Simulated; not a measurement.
# Ce3Pd3Tl3, r2SCAN: a self-consistent calculation at fixed positions

Program: an electronic-structure code (development build), plane waves with its own PAW datasets. The cell is a known structure type with other elements put in, at an estimated volume. It was generated, and needn't be a real material.

## Input

Lengths are in Å, energies in eV and positions fractional. Keys for the starting density, mixing and convergence are left out.

```yaml
crystal:
  lattice:
    - [4.04494, 7.006041, 0.0]
    - [-4.04494, 7.006041, 0.0]
    - [0.0, 0.0, 4.086338]
  atoms:
    - { symbol: Ce, position: [0.585, 0.415, 0.5] }
    - { symbol: Ce, position: [0.415, 0.0, 0.5] }
    - { symbol: Ce, position: [0.0, 0.585, 0.5] }
    - { symbol: Pd, position: [0.0, 0.0, 0.5] }
    - { symbol: Pd, position: [0.3333, 0.3334, 0.0] }
    - { symbol: Pd, position: [0.6667, 0.6666, 0.0] }
    - { symbol: Tl, position: [0.245, 0.755, 0.0] }
    - { symbol: Tl, position: [0.755, 0.0, 0.0] }
    - { symbol: Tl, position: [0.0, 0.245, 0.0] }
kpoints:
  mp_grid: { grid: [3, 3, 5], shift: [0.0, 0.0, 0.0] }
magnetization:
  spin_polarized: false
scf:
  occupations: { method: fermi_dirac }
  lower_state_search: standard
hamiltonian:
  pseudopotentials: { kind: paw }
  xc: r2scan
basis:
  ecutwfc: 500
```

## Result

- Free energy: -75107.2423 eV per cell, -8345.2491 eV per atom (its zero depends on the PAW datasets)
- Energy extrapolated to zero smearing: -75106.9004 eV per cell
- Valence electrons: 129
- k-points at the start of the run: 12
- Spin: not polarised

Electrons near each atom are the smooth valence density's integral over a sphere (radii in Å: Ce 1.40, Pd 1.40, Tl 1.40). The spheres may overlap, only waves up to 11 Å⁻¹ are summed, and the values aren't ionic charges.

| Atom | Electrons |
|---|---|
| Ce 1 | 9.20 |
| Ce 2 | 9.20 |
| Ce 3 | 9.20 |
| Pd 4 | 17.31 |
| Pd 5 | 17.24 |
| Pd 6 | 17.24 |
| Tl 7 | 11.38 |
| Tl 8 | 11.38 |
| Tl 9 | 11.38 |

Long-wave Fourier components of the smooth valence density, as its integral over the cell times exp(-iG·r), in electrons:

| h k l | d, Å | Re | Im |
|---|---|---|---|
| 0 1 0 | 7.006 | 5.07 | 0.00 |
| 1 1 0 | 7.006 | 5.09 | 0.00 |
| 1 0 0 | 7.006 | 5.09 | 0.00 |
| 0 0 1 | 4.086 | 21.0 | 0.00 |
| 1 2 0 | 4.045 | 25.5 | 4.73 |
| 1 -1 0 | 4.045 | 25.5 | 4.73 |
| 2 1 0 | 4.045 | 25.5 | -4.73 |
| 0 1 1 | 3.530 | -13.5 | 0.00 |
| 0 1 -1 | 3.530 | -13.5 | 0.00 |
| 1 0 1 | 3.530 | -13.5 | 0.00 |
| 1 0 -1 | 3.530 | -13.5 | 0.00 |
| 1 1 1 | 3.530 | -13.5 | 0.00 |
| 1 1 -1 | 3.530 | -13.5 | 0.00 |
| 0 2 0 | 3.503 | 3.09 | 0.00 |

This state isn't known to be the ground state.
